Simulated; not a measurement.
# Ag2Y, HSE06: a self-consistent calculation at fixed positions

Program: an electronic-structure code (development build), plane waves with its own PAW datasets. The cell is a known structure type with other elements put in, at an estimated volume. It was generated, and needn't be a real material.

## Input

Lengths are in Å, energies in eV and positions fractional. Keys for the starting density, mixing and convergence are left out.

```yaml
crystal:
  lattice:
    - [4.922481, 0.0, 0.0]
    - [-2.46124, 4.262997, 0.0]
    - [0.0, 0.0, 3.218864]
  atoms:
    - { symbol: Ag, position: [0.3333, 0.6667, 0.5] }
    - { symbol: Ag, position: [0.6666, 0.3333, 0.5] }
    - { symbol: "Y", position: [0.0, 0.0, 0.0] }
kpoints:
  mp_grid: { grid: [3, 3, 3], shift: [0, 0, 0] }
magnetization:
  spin_polarized: false
scf:
  occupations: { method: fermi_dirac }
hamiltonian:
  pseudopotentials: { kind: paw }
  xc: hse06
basis:
  ecutwfc: 420
```

## Result

The hybrid ran on the mesh above. Its free energy and density were then corrected to a 4×4×6 mesh, by adding the change that a PBE run showed between the two meshes.

- Free energy: -19039.3399 eV per cell, -6346.4466 eV per atom (its zero depends on the PAW datasets)
- Valence electrons: 49
- k-points at the start of the run: 8
- Spin: not polarised

Electrons near each atom are the smooth valence density's integral over a sphere (radii in Å: Ag 1.40, Y 1.40). The spheres may overlap, only waves up to 11 Å⁻¹ are summed, and the values aren't ionic charges.

| Atom | Electrons |
|---|---|
| Ag 1 | 18.11 |
| Ag 2 | 18.11 |
| Y 3 | 8.76 |

Long-wave Fourier components of the smooth valence density, as the integral over the cell of the density times exp(-iG·r), in electrons:

| h k l | d, Å | Re | Im |
|---|---|---|---|
| 0 1 0 | 4.263 | -8.18 | 0.00 |
| 1 -1 0 | 4.263 | -8.20 | 0.00 |
| 1 0 0 | 4.263 | -8.20 | 0.00 |
| 0 0 1 | 3.219 | -21.1 | 0.00 |
| 0 1 1 | 2.569 | 15.3 | 0.00 |
| 0 1 -1 | 2.569 | 15.3 | 0.00 |
| 1 0 1 | 2.569 | 15.3 | 0.00 |
| 1 0 -1 | 2.569 | 15.3 | 0.00 |
| 1 -1 1 | 2.569 | 15.3 | 0.00 |
| 1 -1 -1 | 2.569 | 15.3 | 0.00 |
| 1 -2 0 | 2.461 | 25.3 | 0.01 |
| 1 1 0 | 2.461 | 25.3 | 0.01 |
| 2 -1 0 | 2.461 | 25.3 | 0.01 |
| 0 2 0 | 2.131 | -5.83 | 0.00 |

This state isn't known to be the ground state.
